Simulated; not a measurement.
# NiAu3, r2SCAN: a self-consistent calculation at fixed positions

Program: an electronic-structure code (development build), plane waves with its own PAW datasets. The cell is a known structure type with other elements put in, at an estimated volume. It was generated, and needn't be a real material.

## Input

Lengths are in Å, energies in eV and positions fractional. Keys for the starting density, mixing and convergence are left out.

```yaml
crystal:
  lattice:
    - [4.070778, 0.0, 0.0]
    - [0.0, 4.070778, 0.0]
    - [0.0, 0.0, 4.070778]
  atoms:
    - { symbol: Ni, position: [0.0, 0.0, 0.0] }
    - { symbol: Au, position: [0.0, 0.5, 0.5] }
    - { symbol: Au, position: [0.5, 0.0, 0.5] }
    - { symbol: Au, position: [0.5, 0.5, 0.0] }
kpoints:
  mp_grid: { grid: [5, 5, 5], shift: [0.0, 0.0, 0.0] }
magnetization:
  spin_polarized: false
scf:
  occupations: { method: fermi_dirac }
  lower_state_search: "off"
hamiltonian:
  pseudopotentials: { kind: paw }
  xc: r2scan
basis:
  ecutwfc: 500
```

## Result

- Free energy: -45335.2736 eV per cell, -11333.8184 eV per atom (its zero depends on the PAW datasets)
- Energy extrapolated to zero smearing: -45335.2371 eV per cell
- Valence electrons: 75
- k-points at the start of the run: 10
- Spin: not polarised

Electrons near each atom are the smooth valence density's integral over a sphere (radii in Å: Ni 1.38, Au 1.40). The spheres may overlap, only waves up to 11 Å⁻¹ are summed, and the values aren't ionic charges.

| Atom | Electrons |
|---|---|
| Ni 1 | 17.26 |
| Au 2 | 17.80 |
| Au 3 | 17.80 |
| Au 4 | 17.80 |

Long-wave Fourier components of the smooth valence density, as its integral over the cell times exp(-iG·r), in electrons:

| h k l | d, Å | Re | Im |
|---|---|---|---|
| 0 0 1 | 4.071 | 0.87 | 0.00 |
| 0 1 0 | 4.071 | 0.87 | 0.00 |
| 1 0 0 | 4.071 | 0.87 | 0.00 |
| 0 1 1 | 2.878 | 2.05 | 0.00 |
| 0 1 -1 | 2.878 | 2.05 | 0.00 |
| 1 0 1 | 2.878 | 2.05 | 0.00 |
| 1 0 -1 | 2.878 | 2.05 | 0.00 |
| 1 1 0 | 2.878 | 2.05 | 0.00 |
| 1 -1 0 | 2.878 | 2.05 | 0.00 |
| 1 1 1 | 2.350 | 38.9 | 0.00 |
| 1 1 -1 | 2.350 | 38.9 | 0.00 |
| 1 -1 1 | 2.350 | 38.9 | 0.00 |
| 1 -1 -1 | 2.350 | 38.9 | 0.00 |
| 0 0 2 | 2.035 | 32.5 | 0.00 |

This state isn't known to be the ground state.
